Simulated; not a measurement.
# NaCrS2, HSE06: a self-consistent calculation at fixed positions

Program: an electronic-structure code (development build), plane waves with its own PAW datasets. The cell matches entry 9012108 of the Crystallography Open Database, at 1.013 times its volume per atom.

## Input

Lengths are in Å, energies in eV and positions fractional. Keys for the starting density, mixing and convergence are left out.

```yaml
crystal:
  lattice:
    - [1.78558651, 1.03091122, 6.4823604]
    - [-1.78558651, 1.03091122, 6.4823604]
    - [0.0, -2.06182243, 6.4823604]
  atoms:
    - { symbol: Na, position: [0.5, 0.5, 0.5] }
    - { symbol: Cr, position: [0.0, 0.0, 0.0], spin: 3.0 }
    - { symbol: S, position: [0.2667, 0.2667, 0.2667] }
    - { symbol: S, position: [0.7333, 0.7333, 0.7333] }
kpoints:
  mp_grid: { grid: [4, 4, 4], shift: [0, 0, 0] }
magnetization:
  spin_polarized: true
scf:
  occupations: { method: fermi_dirac }
hamiltonian:
  pseudopotentials: { kind: paw }
  xc: hse06
basis:
  ecutwfc: 420
```

## Result

The hybrid ran on the mesh above. Its free energy and density were then corrected to a 6×6×6 mesh, by adding the change that a PBE run showed between the two meshes.

- Free energy: -6673.1862 eV per cell, -1668.2966 eV per atom (its zero depends on the PAW datasets)
- Valence electrons: 35
- k-points at the start of the run: 13
- Spin: collinear
- Total spin moment of the cell: about 3.0 μB

Electrons near each atom are the smooth valence density's integral over a sphere (radii in Å: Na 1.40, Cr 1.40, S 1.32). The spheres may overlap, only waves up to 11 Å⁻¹ are summed, and the values aren't ionic charges. The spin moments are the program's own, from other spheres that don't overlap.

| Atom | Electrons | Spin moment, μB |
|---|---|---|
| Na 1 | 8.31 | 0.00 |
| Cr 2 | 13.27 | 2.88 |
| S 3 | 5.47 | -0.09 |
| S 4 | 5.47 | -0.09 |

Long-wave Fourier components of the smooth valence density, as its integral over the cell times exp(-iG·r), in electrons:

| h k l | d, Å | Re | Im |
|---|---|---|---|
| 1 1 1 | 6.482 | 7.54 | 0.00 |
| 2 2 2 | 3.241 | 11.7 | 0.00 |
| 1 0 0 | 3.054 | 2.13 | 0.00 |
| 0 0 1 | 3.054 | 2.13 | 0.00 |
| 0 1 0 | 3.054 | 2.13 | 0.00 |
| 0 1 1 | 2.947 | 10.7 | 0.00 |
| 1 0 1 | 2.947 | 10.7 | 0.00 |
| 1 1 0 | 2.947 | 10.7 | 0.00 |
| 1 1 2 | 2.610 | 18.3 | 0.00 |
| 2 1 1 | 2.610 | 18.3 | 0.00 |
| 1 2 1 | 2.610 | 18.3 | 0.00 |
| 2 1 2 | 2.421 | 0.27 | 0.00 |
| 1 2 2 | 2.421 | 0.27 | 0.00 |
| 2 2 1 | 2.421 | 0.27 | 0.00 |

This state isn't known to be the ground state. A hybrid can settle in a wrong state on a partly filled d or f shell, so these values are doubtful.
